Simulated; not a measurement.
# CaSe, r2SCAN: a self-consistent calculation at fixed positions

Program: an electronic-structure code (development build), plane waves with its own PAW datasets. The cell is strained, with displaced atoms. It was generated, and needn't be a real material.

## Input

Lengths are in Å, energies in eV and positions fractional. Keys for the starting density, mixing and convergence are left out.

```yaml
crystal:
  lattice:
    - [-0.047913, 3.051507, 3.011844]
    - [2.84265, 0.011558, 2.952373]
    - [2.828928, 2.978315, 0.025279]
  atoms:
    - { symbol: Ca, position: [0.115298, 0.973374, 0.94787] }
    - { symbol: Se, position: [0.527829, 0.490393, 0.499796] }
kpoints:
  mp_grid: { grid: [5, 5, 5], shift: [0.0, 0.0, 0.5] }
magnetization:
  spin_polarized: false
scf:
  occupations: { method: methfessel_paxton, width: 0.0421 }
  lower_state_search: "off"
hamiltonian:
  pseudopotentials: { kind: paw }
  xc: r2scan
basis:
  ecutwfc: 500
```

## Result

- Free energy: -7304.2213 eV per cell, -3652.1107 eV per atom (its zero depends on the PAW datasets)
- Energy extrapolated to zero smearing: -7304.2213 eV per cell
- Valence electrons: 26
- k-points at the start of the run: 63
- Spin: not polarised

Electrons near each atom are the smooth valence density's integral over a sphere (radii in Å: Ca 1.40, Se 1.40). The spheres may overlap, only waves up to 11 Å⁻¹ are summed, and the values aren't ionic charges.

| Atom | Electrons |
|---|---|
| Ca 1 | 8.48 |
| Se 2 | 15.22 |

Long-wave Fourier components of the smooth valence density, as its integral over the cell times exp(-iG·r), in electrons:

| h k l | d, Å | Re | Im |
|---|---|---|---|
| 1 0 0 | 3.468 | -7.15 | -2.08 |
| 1 1 1 | 3.393 | -5.78 | -0.07 |
| 0 1 0 | 3.378 | -5.75 | 0.32 |
| 0 0 1 | 3.357 | -5.99 | 1.97 |
| 1 0 1 | 3.008 | 16.0 | -4.07 |
| 1 1 0 | 2.968 | 15.6 | -4.17 |
| 0 1 1 | 2.859 | 15.3 | 3.18 |
| 2 1 1 | 2.143 | 10.2 | -5.58 |
| 1 -1 0 | 2.094 | 10.3 | -4.86 |
| 0 1 -1 | 2.084 | 11.8 | -0.13 |
| 1 0 -1 | 2.071 | 9.75 | -4.67 |
| 1 1 2 | 2.051 | 11.6 | -0.53 |
| 1 2 1 | 2.048 | 11.6 | -0.66 |
| 2 0 1 | 1.830 | -5.25 | -0.44 |

This state isn't known to be the ground state.
